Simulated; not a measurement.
# HoNi5, PBE: a self-consistent calculation at fixed positions

Program: an electronic-structure code (development build), plane waves with its own PAW datasets. The cell is a known structure type with other elements put in, at an estimated volume. It was generated, and needn't be a real material.

## Input

Lengths are in Å, energies in eV and positions fractional. Keys for the starting density, mixing and convergence are left out.

```yaml
crystal:
  lattice:
    - [4.704157, 0.0, 0.0]
    - [-2.352078, 4.073923, 0.0]
    - [0.0, 0.0, 3.808849]
  atoms:
    - { symbol: Ho, position: [0.0, 0.0, 0.0] }
    - { symbol: Ni, position: [0.3333, 0.6667, 0.0] }
    - { symbol: Ni, position: [0.6666, 0.3333, 0.0] }
    - { symbol: Ni, position: [0.5, 0.0, 0.5] }
    - { symbol: Ni, position: [0.5, 0.5, 0.5] }
    - { symbol: Ni, position: [0.0, 0.5, 0.5] }
kpoints:
  mp_grid: { grid: [5, 5, 5], shift: [0.0, 0.0, 0.0] }
magnetization:
  spin_polarized: false
scf:
  occupations: { method: fermi_dirac, width: 0.0187 }
  lower_state_search: "off"
hamiltonian:
  pseudopotentials: { kind: paw }
  xc: pbe
basis:
  ecutwfc: 420
```

## Result

- Free energy: -40516.0025 eV per cell, -6752.6671 eV per atom (its zero depends on the PAW datasets)
- Energy extrapolated to zero smearing: -40515.9711 eV per cell
- Valence electrons: 111
- k-points at the start of the run: 27
- Spin: not polarised

Electrons near each atom are the smooth valence density's integral over a sphere (radii in Å: Ho 1.40, Ni 1.38). The spheres may overlap, only waves up to 11 Å⁻¹ are summed, and the values aren't ionic charges.

| Atom | Electrons |
|---|---|
| Ho 1 | 19.20 |
| Ni 2 | 18.18 |
| Ni 3 | 18.18 |
| Ni 4 | 18.14 |
| Ni 5 | 18.14 |
| Ni 6 | 18.14 |

Long-wave Fourier components of the smooth valence density, as its integral over the cell times exp(-iG·r), in electrons:

| h k l | d, Å | Re | Im |
|---|---|---|---|
| 0 1 0 | 4.074 | -14.5 | 0.00 |
| 1 0 0 | 4.074 | -14.5 | 0.00 |
| 1 -1 0 | 4.074 | -14.5 | 0.00 |
| 0 0 1 | 3.809 | 0.70 | 0.00 |
| 0 1 1 | 2.782 | 12.9 | 0.00 |
| 0 1 -1 | 2.782 | 12.9 | 0.00 |
| 1 0 1 | 2.782 | 12.9 | 0.00 |
| 1 0 -1 | 2.782 | 12.9 | 0.00 |
| 1 -1 1 | 2.782 | 12.9 | 0.00 |
| 1 -1 -1 | 2.782 | 12.9 | 0.00 |
| 1 1 0 | 2.352 | 22.9 | 0.01 |
| 1 -2 0 | 2.352 | 22.9 | 0.01 |
| 2 -1 0 | 2.352 | 22.9 | 0.01 |
| 0 2 0 | 2.037 | 30.7 | 0.00 |

This state isn't known to be the ground state.
